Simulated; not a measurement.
# Br8Na4Mn2, r2SCAN: a self-consistent calculation at fixed positions

Program: an electronic-structure code (development build), plane waves with its own PAW datasets. The cell is a known structure type with other elements put in, then strained and with its atoms displaced. It was generated, and needn't be a real material.

## Input

Lengths are in Å, energies in eV and positions fractional. Keys for the starting density, mixing and convergence are left out.

```yaml
crystal:
  lattice:
    - [7.374768, 0.008113, -0.253481]
    - [0.013885, 12.274739, 0.070894]
    - [-0.141188, 0.023074, 4.059742]
  atoms:
    - { symbol: Br, position: [0.111724, 0.185556, 0.052117] }
    - { symbol: Br, position: [0.904381, 0.784081, 0.0684] }
    - { symbol: Br, position: [0.655316, 0.280461, 0.026208] }
    - { symbol: Br, position: [0.3916, 0.692097, 0.066108] }
    - { symbol: Na, position: [0.445998, 0.17632, 0.507939] }
    - { symbol: Na, position: [0.612879, 0.8133, 0.547983] }
    - { symbol: Na, position: [0.923527, 0.290116, 0.44001] }
    - { symbol: Na, position: [0.070838, 0.716035, 0.48023] }
    - { symbol: Mn, position: [0.040024, 0.021596, 0.025408] }
    - { symbol: Mn, position: [0.499263, 0.490178, 0.009384] }
    - { symbol: Br, position: [0.2342, 0.942105, 0.580873] }
    - { symbol: Br, position: [0.798554, 0.041675, 0.543915] }
    - { symbol: Br, position: [0.747443, 0.548476, 0.536862] }
    - { symbol: Br, position: [0.273324, 0.443605, 0.460044] }
kpoints:
  mp_grid: { grid: [3, 2, 5], shift: [0.5, 0.0, 0.0] }
magnetization:
  spin_polarized: false
scf:
  occupations: { method: fermi_dirac, width: 0.0355 }
  lower_state_search: "off"
hamiltonian:
  pseudopotentials: { kind: paw }
  xc: r2scan
basis:
  ecutwfc: 500
```

## Result

- Free energy: -36116.2115 eV per cell, -2579.7294 eV per atom (its zero depends on the PAW datasets)
- Energy extrapolated to zero smearing: -36116.1494 eV per cell
- Valence electrons: 122
- k-points at the start of the run: 16
- Spin: not polarised

Electrons near each atom are the smooth valence density's integral over a sphere (radii in Å: Br 1.40, Na 1.40, Mn 1.40). The spheres may overlap, only waves up to 11 Å⁻¹ are summed, and the values aren't ionic charges.

| Atom | Electrons |
|---|---|
| Br 1 | 6.43 |
| Br 2 | 6.24 |
| Br 3 | 6.17 |
| Br 4 | 6.13 |
| Na 5 | 8.20 |
| Na 6 | 8.19 |
| Na 7 | 8.38 |
| Na 8 | 8.59 |
| Mn 9 | 14.46 |
| Mn 10 | 13.86 |
| Br 11 | 6.11 |
| Br 12 | 6.12 |
| Br 13 | 6.07 |
| Br 14 | 6.08 |

Long-wave Fourier components of the smooth valence density, as its integral over the cell times exp(-iG·r), in electrons:

| h k l | d, Å | Re | Im |
|---|---|---|---|
| 0 1 0 | 12.274 | 3.53 | -2.07 |
| 1 0 0 | 7.362 | 3.30 | 0.03 |
| 1 1 0 | 6.321 | 26.1 | -3.14 |
| 1 -1 0 | 6.305 | 24.9 | -3.31 |
| 0 2 0 | 6.137 | 0.77 | -4.16 |
| 1 2 0 | 4.720 | -9.27 | -9.39 |
| 1 -2 0 | 4.707 | 0.59 | -3.12 |
| 0 3 0 | 4.091 | -5.53 | -8.90 |
| 0 0 1 | 4.052 | -4.77 | -6.19 |
| 0 1 1 | 3.861 | -5.61 | 0.49 |
| 0 1 -1 | 3.835 | 1.10 | -6.66 |
| 2 0 0 | 3.681 | 23.3 | -5.18 |
| 1 0 -1 | 3.658 | 1.39 | 1.62 |
| 1 3 0 | 3.580 | 28.2 | -7.39 |

This state isn't known to be the ground state.
